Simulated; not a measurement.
# Se4Si2, ωPBEh: a self-consistent calculation at fixed positions

Program: an electronic-structure code (development build), plane waves with its own PAW datasets. The cell is strained, with displaced atoms. It was generated, and needn't be a real material.

## Input

Lengths are in Å, energies in eV and positions fractional. Keys for the starting density, mixing and convergence are left out.

```yaml
crystal:
  lattice:
    - [0.012177, 5.674506, -0.005721]
    - [5.792086, 0.012748, 0.029664]
    - [2.878125, 2.848474, -4.887888]
  atoms:
    - { symbol: Se, position: [0.191473, 0.112021, 0.007604] }
    - { symbol: Se, position: [0.80447, 0.873174, 0.994231] }
    - { symbol: Se, position: [0.285042, 0.61397, 0.012435] }
    - { symbol: Se, position: [0.696638, 0.382281, 0.005555] }
    - { symbol: Si, position: [0.247155, 0.247511, 0.503765] }
    - { symbol: Si, position: [0.742512, 0.748596, 0.508607] }
kpoints:
  mp_grid: { grid: [2, 2, 2], shift: [0, 0, 0] }
magnetization:
  spin_polarized: false
scf:
  occupations: { method: fermi_dirac }
hamiltonian:
  pseudopotentials: { kind: paw }
  xc: wpbeh
basis:
  ecutwfc: 420
```

## Result

The hybrid ran on the mesh above. Its free energy and density were then corrected to a 4×4×4 mesh, by adding the change that a PBE run showed between the two meshes.

- Free energy: -23149.2864 eV per cell, -3858.2144 eV per atom (its zero depends on the PAW datasets)
- Valence electrons: 72
- k-points at the start of the run: 8
- Spin: not polarised

Electrons near each atom are the smooth valence density's integral over a sphere (radii in Å: Se 1.40, Si 1.40). The spheres may overlap, only waves up to 11 Å⁻¹ are summed, and the values aren't ionic charges.

| Atom | Electrons |
|---|---|
| Se 1 | 14.79 |
| Se 2 | 14.79 |
| Se 3 | 14.78 |
| Se 4 | 14.79 |
| Si 5 | 2.69 |
| Si 6 | 2.65 |

Long-wave Fourier components of the smooth valence density, as its integral over the cell times exp(-iG·r), in electrons:

| h k l | d, Å | Re | Im |
|---|---|---|---|
| 0 1 0 | 5.008 | -0.41 | 0.68 |
| 0 1 1 | 4.964 | -0.89 | 1.67 |
| 1 0 1 | 4.915 | 0.36 | 0.06 |
| 1 0 0 | 4.906 | 1.92 | -0.33 |
| 0 0 1 | 4.900 | 49.5 | -1.51 |
| 1 1 1 | 4.062 | 14.6 | -0.28 |
| 1 -1 0 | 4.045 | 15.2 | -1.19 |
| 1 1 0 | 3.136 | 8.03 | 0.69 |
| 1 -1 1 | 3.132 | 8.02 | -0.64 |
| 1 1 2 | 3.119 | 6.83 | -1.26 |
| 1 -1 -1 | 3.106 | 8.03 | -1.72 |
| 0 2 1 | 2.896 | 4.39 | -0.05 |
| 0 1 -1 | 2.857 | 0.00 | -0.25 |
| 2 0 1 | 2.837 | -32.2 | -1.30 |

This state isn't known to be the ground state.
